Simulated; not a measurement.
# Si4Ag4Sr2, PBE: a self-consistent calculation at fixed positions

Program: an electronic-structure code (development build), plane waves with its own PAW datasets. The cell is strained, with displaced atoms. It was generated, and needn't be a real material.

## Input

Lengths are in Å, energies in eV and positions fractional. Keys for the starting density, mixing and convergence are left out.

```yaml
crystal:
  lattice:
    - [-2.230594, 2.155369, 5.194869]
    - [4.380742, -0.027949, -0.021941]
    - [2.174697, 6.584878, -5.26787]
  atoms:
    - { symbol: Si, position: [0.049185, 0.372274, 0.30415] }
    - { symbol: Si, position: [0.58346, 0.395065, 0.805441] }
    - { symbol: Si, position: [0.399687, 0.607429, 0.178923] }
    - { symbol: Si, position: [0.927747, 0.624284, 0.691839] }
    - { symbol: Ag, position: [0.107322, 0.236364, 0.624502] }
    - { symbol: Ag, position: [0.617581, 0.268471, 0.111748] }
    - { symbol: Ag, position: [0.367338, 0.764554, 0.866499] }
    - { symbol: Ag, position: [0.892592, 0.768315, 0.375823] }
    - { symbol: Sr, position: [0.990542, 0.00373, 0.9998] }
    - { symbol: Sr, position: [0.507839, 0.000105, 0.497289] }
kpoints:
  mp_grid: { grid: [4, 5, 3], shift: [0.0, 0.5, 0.0] }
magnetization:
  spin_polarized: false
scf:
  occupations: { method: fermi_dirac }
  lower_state_search: "off"
hamiltonian:
  pseudopotentials: { kind: paw }
  xc: pbe
basis:
  ecutwfc: 420
```

## Result

- Free energy: -39996.6641 eV per cell, -3999.6664 eV per atom (its zero depends on the PAW datasets)
- Energy extrapolated to zero smearing: -39996.6215 eV per cell
- Valence electrons: 112
- k-points at the start of the run: 31
- Spin: not polarised

Electrons near each atom are the smooth valence density's integral over a sphere (radii in Å: Si 1.40, Ag 1.40, Sr 1.40). The spheres may overlap, only waves up to 11 Å⁻¹ are summed, and the values aren't ionic charges.

| Atom | Electrons |
|---|---|
| Si 1 | 3.44 |
| Si 2 | 3.39 |
| Si 3 | 3.28 |
| Si 4 | 3.48 |
| Ag 5 | 18.23 |
| Ag 6 | 18.24 |
| Ag 7 | 18.24 |
| Ag 8 | 18.24 |
| Sr 9 | 8.10 |
| Sr 10 | 8.07 |

Long-wave Fourier components of the smooth valence density, as its integral over the cell times exp(-iG·r), in electrons:

| h k l | d, Å | Re | Im |
|---|---|---|---|
| 0 0 1 | 8.106 | 0.51 | 1.74 |
| 1 0 0 | 5.388 | 2.99 | -0.15 |
| 1 0 -1 | 5.201 | -49.4 | 0.60 |
| 0 0 2 | 4.053 | 7.67 | -0.01 |
| 1 -1 -1 | 4.052 | 6.51 | -0.09 |
| 0 1 0 | 4.022 | 9.06 | -0.16 |
| 1 0 1 | 4.005 | 2.54 | -0.43 |
| 1 -1 0 | 3.869 | 0.00 | -2.02 |
| 0 1 1 | 3.818 | -2.79 | 0.20 |
| 1 0 -2 | 3.782 | -2.63 | 2.43 |
| 0 1 -1 | 3.421 | -2.48 | -2.84 |
| 1 -1 -2 | 3.421 | -0.42 | 1.02 |
| 1 -1 1 | 3.114 | -36.9 | -5.32 |
| 0 1 2 | 3.074 | -37.2 | -0.07 |

This state isn't known to be the ground state.
